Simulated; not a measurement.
# P2Fe2Se6, PBE: a self-consistent calculation at fixed positions

Program: an electronic-structure code (development build), plane waves with its own PAW datasets. The cell is strained, with displaced atoms. It was generated, and needn't be a real material.

## Input

Lengths are in Å, energies in eV and positions fractional. Keys for the starting density, mixing and convergence are left out.

```yaml
crystal:
  lattice:
    - [6.251264, -0.001154, 0.000434]
    - [-3.126631, 5.414125, 8.3e-05]
    - [-3.125508, 1.805458, 6.584347]
  atoms:
    - { symbol: P, position: [0.590394, 0.428997, 0.665056] }
    - { symbol: Fe, position: [0.860792, 0.175304, 0.524825] }
    - { symbol: Fe, position: [0.232483, 0.82058, 0.510396] }
    - { symbol: Se, position: [0.551609, 0.076746, 0.743488] }
    - { symbol: Se, position: [0.930192, 0.733926, 0.759729] }
    - { symbol: Se, position: [0.236101, 0.386902, 0.761575] }
    - { symbol: P, position: [0.424207, 0.557499, 0.341243] }
    - { symbol: Se, position: [0.439476, 0.94922, 0.243928] }
    - { symbol: Se, position: [0.077132, 0.285474, 0.228575] }
    - { symbol: Se, position: [0.718266, 0.534102, 0.261834] }
kpoints:
  mp_grid: { grid: [4, 4, 3], shift: [0.0, 0.0, 0.5] }
magnetization:
  spin_polarized: false
scf:
  occupations: { method: fermi_dirac }
  lower_state_search: "off"
hamiltonian:
  pseudopotentials: { kind: paw }
  xc: pbe
basis:
  ecutwfc: 420
```

## Result

- Free energy: -43284.2167 eV per cell, -4328.4217 eV per atom (its zero depends on the PAW datasets)
- Energy extrapolated to zero smearing: -43284.0380 eV per cell
- Valence electrons: 138
- k-points at the start of the run: 26
- Spin: not polarised

Electrons near each atom are the smooth valence density's integral over a sphere (radii in Å: P 1.39, Fe 1.40, Se 1.40). The spheres may overlap, only waves up to 11 Å⁻¹ are summed, and the values aren't ionic charges.

| Atom | Electrons |
|---|---|
| P 1 | 5.55 |
| Fe 2 | 15.37 |
| Fe 3 | 15.32 |
| Se 4 | 15.41 |
| Se 5 | 15.06 |
| Se 6 | 14.94 |
| P 7 | 5.30 |
| Se 8 | 15.06 |
| Se 9 | 15.10 |
| Se 10 | 15.01 |

Long-wave Fourier components of the smooth valence density, as its integral over the cell times exp(-iG·r), in electrons:

| h k l | d, Å | Re | Im |
|---|---|---|---|
| 0 0 1 | 6.585 | -30.7 | 3.42 |
| 1 -1 -1 | 5.222 | 9.43 | -4.17 |
| 0 1 0 | 5.221 | 2.95 | -7.99 |
| 1 0 0 | 5.221 | 1.94 | -4.43 |
| 1 -1 0 | 4.748 | -18.7 | 1.06 |
| 0 1 1 | 4.747 | -10.3 | 3.52 |
| 1 0 -1 | 4.746 | -6.50 | -5.11 |
| 1 -1 -2 | 3.649 | -15.2 | 2.07 |
| 1 0 1 | 3.648 | -2.62 | 5.25 |
| 0 1 -1 | 3.648 | -7.66 | -5.94 |
| 0 0 2 | 3.292 | -46.4 | -5.36 |
| 1 -1 1 | 3.192 | 18.6 | -0.89 |
| 0 1 2 | 3.191 | 7.02 | 0.37 |
| 1 0 -2 | 3.191 | 11.6 | 0.49 |

This state isn't known to be the ground state.
